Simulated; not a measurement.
# Cu4Li4As4Ni, a composed functional +U: a self-consistent calculation at fixed positions

Program: an electronic-structure code (development build), plane waves with its own PAW datasets. The cell is a crystal's, with a point defect. It was generated, and needn't be a real material.

## Input

Lengths are in Å, energies in eV and positions fractional. Keys for the starting density, mixing and convergence are left out.

```yaml
crystal:
  lattice:
    - [7.072945, -0.04307, -0.002079]
    - [-0.025789, 4.245558, 0.012426]
    - [-0.002186, 0.021814, 7.410971]
  atoms:
    - { symbol: Cu, position: [0.001386, 0.249553, 0.29137] }
    - { symbol: Cu, position: [0.49439, 0.763252, 0.793811] }
    - { symbol: Cu, position: [0.505973, 0.239963, 0.19618] }
    - { symbol: Cu, position: [0.000999, 0.753671, 0.706238] }
    - { symbol: Li, position: [0.339091, 0.75871, 0.416879] }
    - { symbol: Li, position: [0.158452, 0.248533, 0.923141] }
    - { symbol: Li, position: [0.838493, 0.741942, 0.073347] }
    - { symbol: Li, position: [0.663789, 0.246069, 0.56745] }
    - { symbol: As, position: [0.282923, 0.255545, 0.594553] }
    - { symbol: As, position: [0.225041, 0.736083, 0.095524] }
    - { symbol: As, position: [0.777004, 0.253462, 0.908328] }
    - { symbol: As, position: [0.726898, 0.75911, 0.407892] }
    - { symbol: Ni, position: [0.962845, 0.28919, 0.65819] }
kpoints:
  mp_grid: { grid: [3, 4, 3], shift: [0.5, 0.0, 0.5] }
magnetization:
  spin_polarized: false
scf:
  occupations: { method: fermi_dirac }
  lower_state_search: "off"
hamiltonian:
  pseudopotentials: { kind: paw }
  xc: { exchange: { pbe: 0.1, slater: 0.9 }, correlation: pbe }
  hubbard:
    projectors: all-electron-ortho-atomic
    sites:
      - { species: Cu, l: d, u_eff: 6.59 }
      - { species: Ni, l: d, u_eff: 2.13 }
basis:
  ecutwfc: 420
```

## Result

- Free energy: -51675.1753 eV per cell, -3975.0135 eV per atom (its zero depends on the PAW datasets)
- Energy extrapolated to zero smearing: -51675.0672 eV per cell
- Valence electrons: 166
- k-points at the start of the run: 19
- Spin: not polarised

Electrons near each atom are the smooth valence density's integral over a sphere (radii in Å: Cu 1.40, Li 1.40, As 1.40, Ni 1.38). The spheres may overlap, only waves up to 11 Å⁻¹ are summed, and the values aren't ionic charges.

| Atom | Electrons |
|---|---|
| Cu 1 | 18.13 |
| Cu 2 | 18.08 |
| Cu 3 | 18.08 |
| Cu 4 | 18.75 |
| Li 5 | 2.86 |
| Li 6 | 2.99 |
| Li 7 | 2.89 |
| Li 8 | 3.11 |
| As 9 | 13.91 |
| As 10 | 13.78 |
| As 11 | 13.95 |
| As 12 | 13.75 |
| Ni 13 | 18.20 |

Eigenvalues of the Hubbard occupation matrices (for one spin):

- Cu 1 3d: 0.98 0.99 0.99 0.99 1.00
- Cu 2 3d: 0.98 0.99 0.99 0.99 1.00
- Cu 3 3d: 0.98 0.99 0.99 0.99 1.00
- Cu 4 3d: 0.98 0.99 0.99 0.99 1.00
- Ni 13 3d: 0.84 0.86 0.93 0.94 0.94

Long-wave Fourier components of the smooth valence density, as its integral over the cell times exp(-iG·r), in electrons:

| h k l | d, Å | Re | Im |
|---|---|---|---|
| 0 0 1 | 7.411 | -7.99 | 14.3 |
| 1 0 0 | 7.073 | 16.3 | 3.87 |
| 1 0 -1 | 5.118 | -14.2 | -14.7 |
| 1 0 1 | 5.115 | -18.4 | 10.5 |
| 0 1 0 | 4.245 | -1.92 | -15.1 |
| 0 0 2 | 3.705 | -36.8 | -15.7 |
| 0 1 1 | 3.693 | -18.6 | 3.97 |
| 0 1 -1 | 3.674 | 20.8 | 9.03 |
| 1 -1 0 | 3.660 | -10.3 | 14.2 |
| 1 1 0 | 3.620 | -1.25 | -12.7 |
| 2 0 0 | 3.536 | 30.1 | 7.58 |
| 1 -1 -1 | 3.288 | -17.2 | -2.04 |
| 1 0 -2 | 3.283 | 22.3 | 10.8 |
| 1 0 2 | 3.281 | -36.4 | -10.8 |

This state isn't known to be the ground state.
